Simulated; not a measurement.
# F6AgSn, PBE: a self-consistent calculation at fixed positions

Program: an electronic-structure code (development build), plane waves with its own PAW datasets. The cell is strained, with displaced atoms. It was generated, and needn't be a real material.

## Input

Lengths are in Å, energies in eV and positions fractional. Keys for the starting density, mixing and convergence are left out.

```yaml
crystal:
  lattice:
    - [5.156165, -0.091075, 0.027211]
    - [-2.58638, 4.637678, -0.05839]
    - [0.14194, -2.788806, 4.961192]
  atoms:
    - { symbol: F, position: [0.256618, 0.871313, 0.768828] }
    - { symbol: F, position: [0.743107, 0.158811, 0.254326] }
    - { symbol: F, position: [0.556887, 0.4046, 0.692461] }
    - { symbol: F, position: [0.420796, 0.543802, 0.263818] }
    - { symbol: F, position: [0.848575, 0.143412, 0.749531] }
    - { symbol: F, position: [0.11206, 0.812925, 0.249024] }
    - { symbol: Ag, position: [0.001648, 0.993141, 0.009991] }
    - { symbol: Sn, position: [0.5125, 0.995341, 0.489073] }
kpoints:
  mp_grid: { grid: [4, 5, 4], shift: [0.0, 0.0, 0.0] }
magnetization:
  spin_polarized: false
scf:
  occupations: { method: fermi_dirac }
  lower_state_search: "off"
hamiltonian:
  pseudopotentials: { kind: paw }
  xc: pbe
basis:
  ecutwfc: 420
```

## Result

- Free energy: -18463.0972 eV per cell, -2307.8872 eV per atom (its zero depends on the PAW datasets)
- Energy extrapolated to zero smearing: -18463.0315 eV per cell
- Valence electrons: 75
- k-points at the start of the run: 42
- Spin: not polarised

Electrons near each atom are the smooth valence density's integral over a sphere (radii in Å: F 0.96, Ag 1.40, Sn 1.40). The spheres may overlap, only waves up to 11 Å⁻¹ are summed, and the values aren't ionic charges.

| Atom | Electrons |
|---|---|
| F 1 | 6.70 |
| F 2 | 6.72 |
| F 3 | 6.77 |
| F 4 | 6.72 |
| F 5 | 6.74 |
| F 6 | 6.69 |
| Ag 7 | 17.90 |
| Sn 8 | 13.14 |

Long-wave Fourier components of the smooth valence density, as its integral over the cell times exp(-iG·r), in electrons:

| h k l | d, Å | Re | Im |
|---|---|---|---|
| 0 0 1 | 4.933 | 2.91 | -2.14 |
| 1 -1 0 | 4.327 | -0.53 | -1.43 |
| 1 0 0 | 4.325 | 1.56 | 0.87 |
| 0 1 -1 | 4.325 | 1.77 | 0.28 |
| 0 1 0 | 3.981 | 26.9 | -0.75 |
| 1 -1 1 | 3.876 | 26.1 | -1.45 |
| 1 0 -1 | 3.733 | 27.5 | -0.93 |
| 1 0 1 | 2.919 | 20.7 | -3.21 |
| 1 -1 -1 | 2.858 | 14.1 | -0.37 |
| 0 1 -2 | 2.817 | 18.8 | -0.97 |
| 1 -2 1 | 2.654 | 4.03 | -1.28 |
| 1 1 -1 | 2.606 | 8.02 | -0.36 |
| 2 -1 0 | 2.577 | 1.02 | -3.47 |
| 0 1 1 | 2.541 | 11.0 | 3.36 |

This state isn't known to be the ground state.
